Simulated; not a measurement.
# In2Li2O4, PBE: a self-consistent calculation at fixed positions

Program: an electronic-structure code (development build), plane waves with its own PAW datasets. The cell matches entry 1538284 of the Crystallography Open Database, at 1.018 times its volume per atom.

## Input

Lengths are in Å, energies in eV and positions fractional. Keys for the starting density, mixing and convergence are left out.

```yaml
crystal:
  lattice:
    - [0.0, 4.404356, 0.0]
    - [4.404356, 0.0, 0.0]
    - [2.202178, 2.202178, -4.702138]
  atoms:
    - { symbol: In, position: [0.0, 0.0, 0.0] }
    - { symbol: In, position: [0.75, 0.25, 0.5] }
    - { symbol: Li, position: [0.5, 0.5, 0.0] }
    - { symbol: Li, position: [0.25, 0.75, 0.5] }
    - { symbol: O, position: [0.25, 0.25, 0.5] }
    - { symbol: O, position: [0.0, 0.5, 0.0] }
    - { symbol: O, position: [0.5, 0.0, 0.0] }
    - { symbol: O, position: [0.75, 0.75, 0.5] }
kpoints:
  mp_grid: { grid: [5, 5, 4], shift: [0.5, 0.5, 0.5] }
magnetization:
  spin_polarized: false
scf:
  occupations: { method: fermi_dirac }
  lower_state_search: "off"
hamiltonian:
  pseudopotentials: { kind: paw }
  xc: pbe
basis:
  ecutwfc: 420
```

## Result

- Free energy: -13878.2188 eV per cell, -1734.7774 eV per atom (its zero depends on the PAW datasets)
- Energy extrapolated to zero smearing: -13878.2188 eV per cell
- Valence electrons: 56
- k-points at the start of the run: 30
- Spin: not polarised

Electrons near each atom are the smooth valence density's integral over a sphere (radii in Å: In 1.40, Li 1.40, O 0.95). The spheres may overlap, only waves up to 11 Å⁻¹ are summed, and the values aren't ionic charges.

| Atom | Electrons |
|---|---|
| In 1 | 11.51 |
| In 2 | 11.51 |
| Li 3 | 2.97 |
| Li 4 | 2.97 |
| O 5 | 5.63 |
| O 6 | 5.63 |
| O 7 | 5.63 |
| O 8 | 5.63 |

Long-wave Fourier components of the smooth valence density, as its integral over the cell times exp(-iG·r), in electrons:

| h k l | d, Å | Re | Im |
|---|---|---|---|
| 0 1 0 | 3.989 | 6.97 | -6.97 |
| 0 1 1 | 3.989 | 6.97 | 6.97 |
| 1 0 0 | 3.989 | 6.97 | 6.97 |
| 1 0 1 | 3.989 | 6.97 | -6.97 |
| 1 1 0 | 2.596 | 0.43 | 0.00 |
| 1 1 2 | 2.596 | 0.43 | 0.00 |
| 1 -1 1 | 2.596 | 0.43 | 0.00 |
| 1 -1 -1 | 2.596 | 0.43 | 0.00 |
| 0 1 2 | 2.554 | 4.73 | -4.73 |
| 0 1 -1 | 2.554 | 4.73 | 4.73 |
| 1 0 2 | 2.554 | 4.73 | 4.73 |
| 1 0 -1 | 2.554 | 4.73 | -4.73 |
| 0 0 2 | 2.351 | 29.9 | 0.00 |
| 0 2 1 | 2.202 | 27.8 | 0.00 |

This state isn't known to be the ground state.
